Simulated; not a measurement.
# Mn4Ge4Nb4, a composed functional: a self-consistent calculation at fixed positions

Program: an electronic-structure code (development build), plane waves with its own PAW datasets. The cell is disordered. It was generated, and needn't be a real material.

## Input

Lengths are in Å, energies in eV and positions fractional. Keys for the starting density, mixing and convergence are left out.

```yaml
crystal:
  lattice:
    - [5.916367, -0.710956, 0.041165]
    - [-0.033096, 5.571788, 0.876465]
    - [1.488578, -0.40696, 6.144853]
  atoms:
    - { symbol: Mn, position: [0.424361, 0.902425, 0.763651] }
    - { symbol: Mn, position: [0.691913, 0.063245, 0.988526] }
    - { symbol: Mn, position: [0.995165, 0.436125, 0.816591] }
    - { symbol: Mn, position: [0.109632, 0.533111, 0.165352] }
    - { symbol: Ge, position: [0.411721, 0.420716, 0.680215] }
    - { symbol: Ge, position: [0.743986, 0.238359, 0.612883] }
    - { symbol: Ge, position: [0.009896, 0.870837, 0.805553] }
    - { symbol: Ge, position: [0.010458, 0.980603, 0.152647] }
    - { symbol: Nb, position: [0.794364, 0.726894, 0.524967] }
    - { symbol: Nb, position: [0.406559, 0.79172, 0.347583] }
    - { symbol: Nb, position: [0.642559, 0.394674, 0.259188] }
    - { symbol: Nb, position: [0.16987, 0.18349, 0.456866] }
kpoints:
  mp_grid: { grid: [3, 3, 3], shift: [0.0, 0.0, 0.0] }
magnetization:
  spin_polarized: false
scf:
  occupations: { method: fermi_dirac }
  lower_state_search: "off"
hamiltonian:
  pseudopotentials: { kind: paw }
  xc: { exchange: pbe, correlation: pbe }
basis:
  ecutwfc: 420
```

## Result

- Free energy: -50977.9995 eV per cell, -4248.1666 eV per atom (its zero depends on the PAW datasets)
- Energy extrapolated to zero smearing: -50977.7309 eV per cell
- Valence electrons: 168
- k-points at the start of the run: 14
- Spin: not polarised

Electrons near each atom are the smooth valence density's integral over a sphere (radii in Å: Mn 1.40, Ge 1.40, Nb 1.40). The spheres may overlap, only waves up to 11 Å⁻¹ are summed, and the values aren't ionic charges.

| Atom | Electrons |
|---|---|
| Mn 1 | 14.54 |
| Mn 2 | 14.75 |
| Mn 3 | 14.69 |
| Mn 4 | 14.43 |
| Ge 5 | 13.35 |
| Ge 6 | 13.59 |
| Ge 7 | 13.48 |
| Ge 8 | 13.19 |
| Nb 9 | 11.53 |
| Nb 10 | 11.31 |
| Nb 11 | 11.41 |
| Nb 12 | 11.61 |

Long-wave Fourier components of the smooth valence density, as its integral over the cell times exp(-iG·r), in electrons:

| h k l | d, Å | Re | Im |
|---|---|---|---|
| 0 0 1 | 6.093 | -4.47 | 15.3 |
| 1 0 0 | 5.709 | 13.3 | 5.89 |
| 0 1 0 | 5.557 | 5.82 | -3.19 |
| 1 0 1 | 4.845 | 12.9 | -2.33 |
| 0 1 1 | 4.378 | 14.7 | 8.72 |
| 1 -1 0 | 4.316 | -13.9 | 4.91 |
| 0 1 -1 | 3.879 | 7.34 | -0.22 |
| 1 1 0 | 3.715 | 9.13 | 8.67 |
| 1 0 -1 | 3.711 | 21.0 | 6.72 |
| 1 -1 1 | 3.708 | -17.8 | -0.10 |
| 1 1 1 | 3.598 | -2.73 | 12.7 |
| 1 -1 -1 | 3.362 | -18.2 | 16.5 |
| 0 0 2 | 3.047 | -24.4 | -9.34 |
| 1 0 2 | 3.037 | 6.57 | 17.6 |

This state isn't known to be the ground state.
